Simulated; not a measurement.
# NaOCH, PBE0: a self-consistent calculation at fixed positions

Program: an electronic-structure code (development build), plane waves with its own PAW datasets. The cell is a known structure type with other elements put in, at an estimated volume. It was generated, and needn't be a real material.

## Input

Lengths are in Å, energies in eV and positions fractional. Keys for the starting density, mixing and convergence are left out.

```yaml
crystal:
  lattice:
    - [1.149425, -3.303478, 0.0]
    - [0.0, 1.851705, -2.967379]
    - [4.172439, 3.303478, 0.0]
  atoms:
    - { symbol: Na, position: [0.5, 0.5, 0.5] }
    - { symbol: O, position: [0.92, 0.08, 0.76] }
    - { symbol: C, position: [0.995, 0.005, 0.985] }
    - { symbol: H, position: [0.075, 0.925, 0.225] }
kpoints:
  mp_grid: { grid: [4, 4, 2], shift: [0, 0, 0] }
magnetization:
  spin_polarized: false
scf:
  occupations: { method: fermi_dirac }
hamiltonian:
  pseudopotentials: { kind: paw }
  xc: pbe0
basis:
  ecutwfc: 420
```

## Result

The hybrid ran on the mesh above. Its free energy and density were then corrected to a 6×6×4 mesh, by adding the change that a PBE run showed between the two meshes.

- Free energy: -2316.0349 eV per cell, -579.0087 eV per atom (its zero depends on the PAW datasets)
- Valence electrons: 20
- k-points at the start of the run: 14
- Spin: not polarised

Electrons near each atom are the smooth valence density's integral over a sphere (radii in Å: Na 1.40, O 0.95, C 1.06, H 0.66). The spheres may overlap, only waves up to 11 Å⁻¹ are summed, and the values aren't ionic charges.

| Atom | Electrons |
|---|---|
| Na 1 | 8.35 |
| O 2 | 6.19 |
| C 3 | 5.13 |
| H 4 | 0.69 |

Long-wave Fourier components of the smooth valence density, as its integral over the cell times exp(-iG·r), in electrons:

| h k l | d, Å | Re | Im |
|---|---|---|---|
| 0 0 1 | 4.924 | -4.10 | 4.68 |
| 0 1 0 | 2.967 | -0.16 | -1.96 |
| 1 -1 -1 | 2.967 | -0.16 | -1.96 |
| 1 0 0 | 2.967 | -0.16 | 1.96 |
| 0 1 1 | 2.803 | 11.0 | 3.30 |
| 1 0 -1 | 2.803 | 11.0 | -3.30 |
| 1 -1 0 | 2.803 | 11.0 | 3.30 |
| 0 0 2 | 2.462 | 3.48 | 0.25 |
| 0 1 -1 | 2.342 | 5.80 | -3.01 |
| 1 -1 -2 | 2.342 | 5.80 | -3.02 |
| 1 0 1 | 2.342 | 5.80 | 3.01 |
| 0 1 2 | 2.115 | -7.18 | 1.75 |
| 1 0 -2 | 2.115 | -7.18 | -1.75 |
| 1 -1 1 | 2.115 | -7.19 | 1.74 |

This state isn't known to be the ground state.
